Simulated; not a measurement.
# Lu2Sr2Cu2S6, r2SCAN: a self-consistent calculation at fixed positions

Program: an electronic-structure code (development build), plane waves with its own PAW datasets. The cell is strained, with displaced atoms. It was generated, and needn't be a real material.

## Input

Lengths are in Å, energies in eV and positions fractional. Keys for the starting density, mixing and convergence are left out.

```yaml
crystal:
  lattice:
    - [3.914945, -0.016552, -0.020435]
    - [1.984876, -6.40146, -0.058461]
    - [0.052358, -0.074659, -10.095681]
  atoms:
    - { symbol: Lu, position: [0.996076, 0.98131, 0.990197] }
    - { symbol: Lu, position: [0.982013, 0.99988, 0.492606] }
    - { symbol: Sr, position: [0.734215, 0.493292, 0.749775] }
    - { symbol: Sr, position: [0.260081, 0.49849, 0.247197] }
    - { symbol: Cu, position: [0.490098, 0.054995, 0.745534] }
    - { symbol: Cu, position: [0.518539, 0.943488, 0.248418] }
    - { symbol: S, position: [0.369039, 0.277627, 0.941874] }
    - { symbol: S, position: [0.640839, 0.717756, 0.438114] }
    - { symbol: S, position: [0.638129, 0.724015, 0.054722] }
    - { symbol: S, position: [0.373996, 0.262875, 0.562976] }
    - { symbol: S, position: [0.083519, 0.844076, 0.75905] }
    - { symbol: S, position: [0.928693, 0.146993, 0.249163] }
kpoints:
  mp_grid: { grid: [5, 3, 2], shift: [0.0, 0.5, 0.0] }
magnetization:
  spin_polarized: false
scf:
  occupations: { method: fermi_dirac, width: 0.0101 }
  lower_state_search: "off"
hamiltonian:
  pseudopotentials: { kind: paw }
  xc: r2scan
basis:
  ecutwfc: 500
```

## Result

- Free energy: -55317.7209 eV per cell, -4609.8101 eV per atom (its zero depends on the PAW datasets)
- Energy extrapolated to zero smearing: -55317.7209 eV per cell
- Valence electrons: 144
- k-points at the start of the run: 16
- Spin: not polarised

Electrons near each atom are the smooth valence density's integral over a sphere (radii in Å: Lu 1.40, Sr 1.40, Cu 1.40, S 1.32). The spheres may overlap, only waves up to 11 Å⁻¹ are summed, and the values aren't ionic charges.

| Atom | Electrons |
|---|---|
| Lu 1 | 22.94 |
| Lu 2 | 22.88 |
| Sr 3 | 7.99 |
| Sr 4 | 7.98 |
| Cu 5 | 18.76 |
| Cu 6 | 18.72 |
| S 7 | 5.41 |
| S 8 | 5.43 |
| S 9 | 5.47 |
| S 10 | 5.48 |
| S 11 | 5.56 |
| S 12 | 5.54 |

Long-wave Fourier components of the smooth valence density, as the integral over the cell of the density times exp(-iG·r), in electrons:

| h k l | d, Å | Re | Im |
|---|---|---|---|
| 0 0 1 | 10.094 | 0.32 | 0.50 |
| 0 1 0 | 6.393 | 64.9 | 2.46 |
| 0 1 1 | 5.437 | 10.5 | 3.37 |
| 0 1 -1 | 5.365 | -11.8 | 2.70 |
| 0 0 2 | 5.047 | -1.70 | 3.65 |
| 0 1 2 | 3.990 | 13.2 | 5.63 |
| 0 1 -2 | 3.933 | 15.7 | -0.70 |
| 1 1 0 | 3.752 | 5.69 | 5.65 |
| 1 0 0 | 3.734 | 2.29 | 3.60 |
| 1 1 1 | 3.533 | -3.76 | 1.66 |
| 1 0 1 | 3.509 | -0.58 | -2.18 |
| 1 1 -1 | 3.501 | 4.61 | -0.24 |
| 1 0 -1 | 3.496 | 1.65 | -1.59 |
| 0 0 3 | 3.365 | 0.51 | 1.03 |

This state isn't known to be the ground state.
